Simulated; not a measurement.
# O4Zr3, PBE: a self-consistent calculation at fixed positions

Program: an electronic-structure code (development build), plane waves with its own PAW datasets. The system is an isolated atom, molecule or cluster in a periodic box.

## Input

Lengths are in Å, energies in eV and positions fractional. Keys for the starting density, mixing and convergence are left out.

```yaml
crystal:
  lattice:
    - [12.612966, 0.0, 0.0]
    - [0.0, 12.612966, 0.0]
    - [0.0, 0.0, 12.612966]
  atoms:
    - { symbol: O, position: [0.5, 0.371375804, 0.398528512] }
    - { symbol: O, position: [0.5, 0.628624196, 0.398528512] }
    - { symbol: Zr, position: [0.5, 0.5, 0.5] }
    - { symbol: Zr, position: [0.5, 0.5, 0.297057025] }
    - { symbol: O, position: [0.371375804, 0.5, 0.601471488] }
    - { symbol: O, position: [0.628624196, 0.5, 0.601471488] }
    - { symbol: Zr, position: [0.5, 0.5, 0.702942975] }
kpoints:
  mp_grid: { grid: [1, 1, 1], shift: [0.0, 0.0, 0.0] }
magnetization:
  spin_polarized: false
scf:
  occupations: { method: fermi_dirac }
  lower_state_search: "off"
hamiltonian:
  pseudopotentials: { kind: paw }
  xc: pbe
basis:
  ecutwfc: 420
```

## Result

- Free energy: -14818.2580 eV per cell, -2116.8940 eV per atom (its zero depends on the PAW datasets)
- Energy extrapolated to zero smearing: -14818.0806 eV per cell
- Valence electrons: 60
- k-points at the start of the run: 1
- Spin: not polarised

Electrons near each atom are the smooth valence density's integral over a sphere (radii in Å: O 0.95, Zr 1.40). The spheres may overlap, only waves up to 11 Å⁻¹ are summed, and the values aren't ionic charges.

| Atom | Electrons |
|---|---|
| O 1 | 5.60 |
| O 2 | 5.60 |
| Zr 3 | 10.67 |
| Zr 4 | 10.19 |
| O 5 | 5.60 |
| O 6 | 5.60 |
| Zr 7 | 10.19 |

Long-wave Fourier components of the smooth valence density, as its integral over the cell times exp(-iG·r), in electrons:

| h k l | d, Å | Re | Im |
|---|---|---|---|
| 0 0 1 | 12.613 | -37.5 | 0.00 |
| 0 1 0 | 12.613 | -54.0 | 0.00 |
| 1 0 0 | 12.613 | -54.0 | 0.00 |
| 0 1 1 | 8.919 | 33.3 | -2.25 |
| 0 1 -1 | 8.919 | 33.3 | 2.25 |
| 1 0 1 | 8.919 | 33.3 | 2.25 |
| 1 0 -1 | 8.919 | 33.3 | -2.25 |
| 1 1 0 | 8.919 | 48.2 | 0.00 |
| 1 -1 0 | 8.919 | 48.2 | 0.00 |
| 1 1 1 | 7.282 | -29.2 | 0.00 |
| 1 1 -1 | 7.282 | -29.2 | 0.00 |
| 1 -1 1 | 7.282 | -29.2 | 0.00 |
| 1 -1 -1 | 7.282 | -29.2 | 0.00 |
| 0 0 2 | 6.306 | 0.67 | 0.00 |

This state isn't known to be the ground state.
